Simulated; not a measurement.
# S8Ga2Pd, a composed functional: a self-consistent calculation at fixed positions

Program: an electronic-structure code (development build), plane waves with its own PAW datasets. The cell is a known structure type with other elements put in, then strained and with its atoms displaced. It was generated, and needn't be a real material.

## Input

Lengths are in Å, energies in eV and positions fractional. Keys for the starting density, mixing and convergence are left out.

```yaml
crystal:
  lattice:
    - [5.443786, 3.376187, 0.064795]
    - [5.530917, -3.515931, 0.089365]
    - [0.485959, 0.014503, -6.004987]
  atoms:
    - { symbol: S, position: [0.164722, 0.152199, 0.362978] }
    - { symbol: S, position: [0.846152, 0.823913, 0.650996] }
    - { symbol: S, position: [0.33135, 0.883911, 0.865862] }
    - { symbol: S, position: [0.086207, 0.685377, 0.139362] }
    - { symbol: S, position: [0.670496, 0.100849, 0.147128] }
    - { symbol: S, position: [0.898844, 0.319619, 0.83902] }
    - { symbol: S, position: [0.364506, 0.374227, 0.699311] }
    - { symbol: S, position: [0.596707, 0.625942, 0.31222] }
    - { symbol: Ga, position: [0.234099, 0.191167, 0.650703] }
    - { symbol: Ga, position: [0.799793, 0.800853, 0.338791] }
    - { symbol: Pd, position: [0.003269, 0.99221, 0.99399] }
kpoints:
  mp_grid: { grid: [3, 3, 3], shift: [0.5, 0.5, 0.0] }
magnetization:
  spin_polarized: false
scf:
  occupations: { method: fermi_dirac }
  lower_state_search: "off"
hamiltonian:
  pseudopotentials: { kind: paw }
  xc: { exchange: { rpw86: 0.72, rpbe: 0.28 }, correlation: pbe }
basis:
  ecutwfc: 420
```

## Result

- Free energy: -21913.9477 eV per cell, -1992.1771 eV per atom (its zero depends on the PAW datasets)
- Energy extrapolated to zero smearing: -21913.7433 eV per cell
- Valence electrons: 92
- k-points at the start of the run: 14
- Spin: not polarised

Electrons near each atom are the smooth valence density's integral over a sphere (radii in Å: S 1.32, Ga 1.40, Pd 1.40). The spheres may overlap, only waves up to 11 Å⁻¹ are summed, and the values aren't ionic charges.

| Atom | Electrons |
|---|---|
| S 1 | 5.49 |
| S 2 | 5.39 |
| S 3 | 5.61 |
| S 4 | 5.85 |
| S 5 | 5.59 |
| S 6 | 5.43 |
| S 7 | 5.62 |
| S 8 | 5.12 |
| Ga 9 | 13.97 |
| Ga 10 | 13.65 |
| Pd 11 | 18.53 |

Long-wave Fourier components of the smooth valence density, as its integral over the cell times exp(-iG·r), in electrons:

| h k l | d, Å | Re | Im |
|---|---|---|---|
| 0 0 1 | 6.011 | 5.36 | 0.69 |
| 0 1 0 | 5.901 | 25.2 | 1.74 |
| 1 0 0 | 5.765 | 21.7 | -1.47 |
| 1 1 0 | 5.474 | -4.29 | 2.05 |
| 0 1 1 | 4.276 | 29.9 | 1.64 |
| 1 0 1 | 4.248 | 31.1 | 0.26 |
| 1 1 1 | 4.189 | 35.9 | 0.08 |
| 0 1 -1 | 4.149 | -6.78 | 1.88 |
| 1 0 -1 | 4.079 | -5.80 | 1.10 |
| 1 1 -1 | 3.919 | 18.3 | 1.25 |
| 1 -1 0 | 3.445 | 33.2 | -3.35 |
| 1 2 0 | 3.260 | -5.67 | 1.89 |
| 2 1 0 | 3.191 | -4.25 | 3.43 |
| 0 0 2 | 3.006 | -3.13 | 0.60 |

This state isn't known to be the ground state.
